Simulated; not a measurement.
# Cl6Cs2Rb2, a composed functional: a self-consistent calculation at fixed positions

Program: an electronic-structure code (development build), plane waves with its own PAW datasets. The cell is a slab in vacuum. It was generated, and needn't be a real material.

## Input

Lengths are in Å, energies in eV and positions fractional. Keys for the starting density, mixing and convergence are left out.

```yaml
crystal:
  lattice:
    - [7.957934, 0.0, 0.0]
    - [3.977804, -6.678847, 0.0]
    - [0.0, 0.0, 18.367723]
  atoms:
    - { symbol: Cl, position: [0.163728, 0.154576, 0.132475] }
    - { symbol: Cl, position: [0.314607, 0.848891, 0.316878] }
    - { symbol: Cl, position: [0.140849, 0.704086, 0.127814] }
    - { symbol: Cl, position: [0.814525, 0.876871, 0.327291] }
    - { symbol: Cl, position: [0.676124, 0.165968, 0.130516] }
    - { symbol: Cl, position: [0.824436, 0.333108, 0.312059] }
    - { symbol: Cs, position: [0.643834, 0.678522, 0.125978] }
    - { symbol: Cs, position: [0.333342, 0.330281, 0.316171] }
    - { symbol: Rb, position: [0.992918, 0.020349, 0.043123] }
    - { symbol: Rb, position: [0.984188, 0.011438, 0.226008] }
kpoints:
  mp_grid: { grid: [3, 3, 1], shift: [0.0, 0.0, 0.0] }
magnetization:
  spin_polarized: false
scf:
  occupations: { method: methfessel_paxton, width: 0.0205 }
  lower_state_search: "off"
hamiltonian:
  pseudopotentials: { kind: paw }
  xc: { exchange: r2scan, correlation: pbesol }
basis:
  ecutwfc: 500
```

## Result

- Free energy: -24492.1235 eV per cell, -2449.2124 eV per atom (its zero depends on the PAW datasets)
- Energy extrapolated to zero smearing: -24492.1235 eV per cell
- Valence electrons: 78
- k-points at the start of the run: 5
- Spin: not polarised

Electrons near each atom are the smooth valence density's integral over a sphere (radii in Å: Cl 1.28, Cs 1.40, Rb 1.40). The spheres may overlap, only waves up to 11 Å⁻¹ are summed, and the values aren't ionic charges.

| Atom | Electrons |
|---|---|
| Cl 1 | 6.25 |
| Cl 2 | 6.08 |
| Cl 3 | 6.24 |
| Cl 4 | 6.09 |
| Cl 5 | 6.24 |
| Cl 6 | 6.09 |
| Cs 7 | 6.67 |
| Cs 8 | 6.67 |
| Rb 9 | 7.64 |
| Rb 10 | 7.66 |

Long-wave Fourier components of the smooth valence density, as its integral over the cell times exp(-iG·r), in electrons:

| h k l | d, Å | Re | Im |
|---|---|---|---|
| 0 0 1 | 18.368 | 17.7 | -59.2 |
| 0 0 2 | 9.184 | -20.3 | -13.6 |
| 1 0 0 | 6.837 | 14.4 | 1.40 |
| 1 1 0 | 6.836 | 17.1 | -0.63 |
| 0 1 0 | 6.679 | 18.4 | -1.91 |
| 1 0 1 | 6.408 | 9.09 | -8.02 |
| 1 0 -1 | 6.408 | 7.46 | 9.51 |
| 1 1 1 | 6.407 | 8.62 | -13.3 |
| 1 1 -1 | 6.407 | 8.96 | 8.84 |
| 0 1 1 | 6.277 | 6.28 | -11.6 |
| 0 1 -1 | 6.277 | 9.91 | 12.4 |
| 0 0 3 | 6.123 | 6.35 | -8.21 |
| 1 0 2 | 5.484 | 0.28 | -5.86 |
| 1 0 -2 | 5.484 | -0.95 | 6.35 |

This state isn't known to be the ground state.
